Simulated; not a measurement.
# V4Zr2, PBE: a self-consistent calculation at fixed positions

Program: an electronic-structure code (development build), plane waves with its own PAW datasets. The cell is strained, with displaced atoms. It was generated, and needn't be a real material.

## Input

Lengths are in Å, energies in eV and positions fractional. Keys for the starting density, mixing and convergence are left out.

```yaml
crystal:
  lattice:
    - [4.0e-05, 3.657239, 3.657156]
    - [3.65733, -9.1e-05, 3.657287]
    - [3.657336, 3.657375, -9.6e-05]
  atoms:
    - { symbol: V, position: [0.598053, 0.620399, 0.6234] }
    - { symbol: V, position: [0.155006, 0.604819, 0.635729] }
    - { symbol: V, position: [0.612965, 0.622049, 0.117732] }
    - { symbol: V, position: [0.634081, 0.136407, 0.577297] }
    - { symbol: Zr, position: [0.000973, 0.006425, 0.998002] }
    - { symbol: Zr, position: [0.265016, 0.267908, 0.225069] }
kpoints:
  mp_grid: { grid: [4, 4, 4], shift: [0.0, 0.0, 0.0] }
magnetization:
  spin_polarized: false
scf:
  occupations: { method: fermi_dirac }
  lower_state_search: "off"
hamiltonian:
  pseudopotentials: { kind: paw }
  xc: pbe
basis:
  ecutwfc: 420
```

## Result

- Free energy: -20016.8170 eV per cell, -3336.1362 eV per atom (its zero depends on the PAW datasets)
- Energy extrapolated to zero smearing: -20016.6460 eV per cell
- Valence electrons: 76
- k-points at the start of the run: 36
- Spin: not polarised

Electrons near each atom are the smooth valence density's integral over a sphere (radii in Å: V 1.40, Zr 1.40). The spheres may overlap, only waves up to 11 Å⁻¹ are summed, and the values aren't ionic charges.

| Atom | Electrons |
|---|---|
| V 1 | 12.55 |
| V 2 | 12.56 |
| V 3 | 12.49 |
| V 4 | 12.50 |
| Zr 5 | 10.15 |
| Zr 6 | 10.18 |

Long-wave Fourier components of the smooth valence density, as its integral over the cell times exp(-iG·r), in electrons:

| h k l | d, Å | Re | Im |
|---|---|---|---|
| 0 0 1 | 4.223 | -6.05 | 4.75 |
| 0 1 0 | 4.223 | -8.97 | 4.14 |
| 1 1 1 | 4.223 | -5.98 | -6.28 |
| 1 0 0 | 4.223 | -9.80 | 3.50 |
| 1 0 1 | 3.657 | 5.33 | -0.35 |
| 0 1 1 | 3.657 | -1.83 | -0.77 |
| 1 1 0 | 3.657 | 4.80 | 1.29 |
| 0 1 -1 | 2.586 | 9.99 | 2.90 |
| 1 1 2 | 2.586 | 9.11 | -0.64 |
| 1 -1 0 | 2.586 | 10.0 | 3.89 |
| 1 2 1 | 2.586 | 9.83 | -2.45 |
| 1 0 -1 | 2.586 | 9.11 | -2.01 |
| 2 1 1 | 2.586 | 10.4 | 1.13 |
| 1 0 2 | 2.205 | 6.06 | 17.4 |

This state isn't known to be the ground state.
